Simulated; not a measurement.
# O2FeH4Cd2, PBE: a self-consistent calculation at fixed positions

Program: an electronic-structure code (development build), plane waves with its own PAW datasets. The cell is a known structure type with other elements put in, at an estimated volume. It was generated, and needn't be a real material.

## Input

Lengths are in Å, energies in eV and positions fractional. Keys for the starting density, mixing and convergence are left out.

```yaml
crystal:
  lattice:
    - [3.571906, 4.138484, 0.0]
    - [3.571906, -4.138484, 0.0]
    - [0.50594, 0.0, -3.511001]
  atoms:
    - { symbol: O, position: [0.2419, 0.7581, 0.0] }
    - { symbol: O, position: [0.7581, 0.2419, 0.0] }
    - { symbol: Fe, position: [0.0, 0.0, 0.0] }
    - { symbol: H, position: [0.3866, 0.7704, 0.8558] }
    - { symbol: H, position: [0.2296, 0.6134, 0.1442] }
    - { symbol: H, position: [0.6134, 0.2296, 0.1442] }
    - { symbol: H, position: [0.7704, 0.3866, 0.8558] }
    - { symbol: Cd, position: [0.2381, 0.2381, 0.4396] }
    - { symbol: Cd, position: [0.7619, 0.7619, 0.5604] }
kpoints:
  mp_grid: { grid: [4, 4, 5], shift: [0.5, 0.5, 0.0] }
magnetization:
  spin_polarized: false
scf:
  occupations: { method: fermi_dirac }
  lower_state_search: "off"
hamiltonian:
  pseudopotentials: { kind: paw }
  xc: pbe
basis:
  ecutwfc: 420
```

## Result

- Free energy: -22182.2362 eV per cell, -2464.6929 eV per atom (its zero depends on the PAW datasets)
- Energy extrapolated to zero smearing: -22182.1614 eV per cell
- Valence electrons: 72
- k-points at the start of the run: 26
- Spin: not polarised

Electrons near each atom are the smooth valence density's integral over a sphere (radii in Å: O 0.95, Fe 1.40, H 0.66, Cd 1.40). The spheres may overlap, only waves up to 11 Å⁻¹ are summed, and the values aren't ionic charges.

| Atom | Electrons |
|---|---|
| O 1 | 6.16 |
| O 2 | 6.16 |
| Fe 3 | 16.07 |
| H 4 | 1.29 |
| H 5 | 1.29 |
| H 6 | 1.29 |
| H 7 | 1.29 |
| Cd 8 | 18.90 |
| Cd 9 | 18.90 |

Long-wave Fourier components of the smooth valence density, as its integral over the cell times exp(-iG·r), in electrons:

| h k l | d, Å | Re | Im |
|---|---|---|---|
| 0 1 0 | 5.376 | 16.5 | 0.00 |
| 1 0 0 | 5.376 | 16.5 | 0.00 |
| 1 -1 0 | 4.138 | 33.1 | 0.00 |
| 1 1 0 | 3.535 | -5.81 | 0.00 |
| 0 0 1 | 3.511 | -3.78 | 0.00 |
| 0 1 1 | 3.097 | -0.66 | 0.00 |
| 1 0 1 | 3.097 | -0.66 | 0.00 |
| 0 1 -1 | 2.804 | 18.9 | 0.00 |
| 1 0 -1 | 2.804 | 18.9 | 0.00 |
| 1 1 1 | 2.691 | 42.0 | 0.00 |
| 0 2 0 | 2.688 | -23.0 | 0.00 |
| 2 0 0 | 2.688 | -23.0 | 0.00 |
| 1 -1 1 | 2.677 | -21.4 | 0.00 |
| 1 -1 -1 | 2.677 | -21.4 | 0.00 |

This state isn't known to be the ground state.
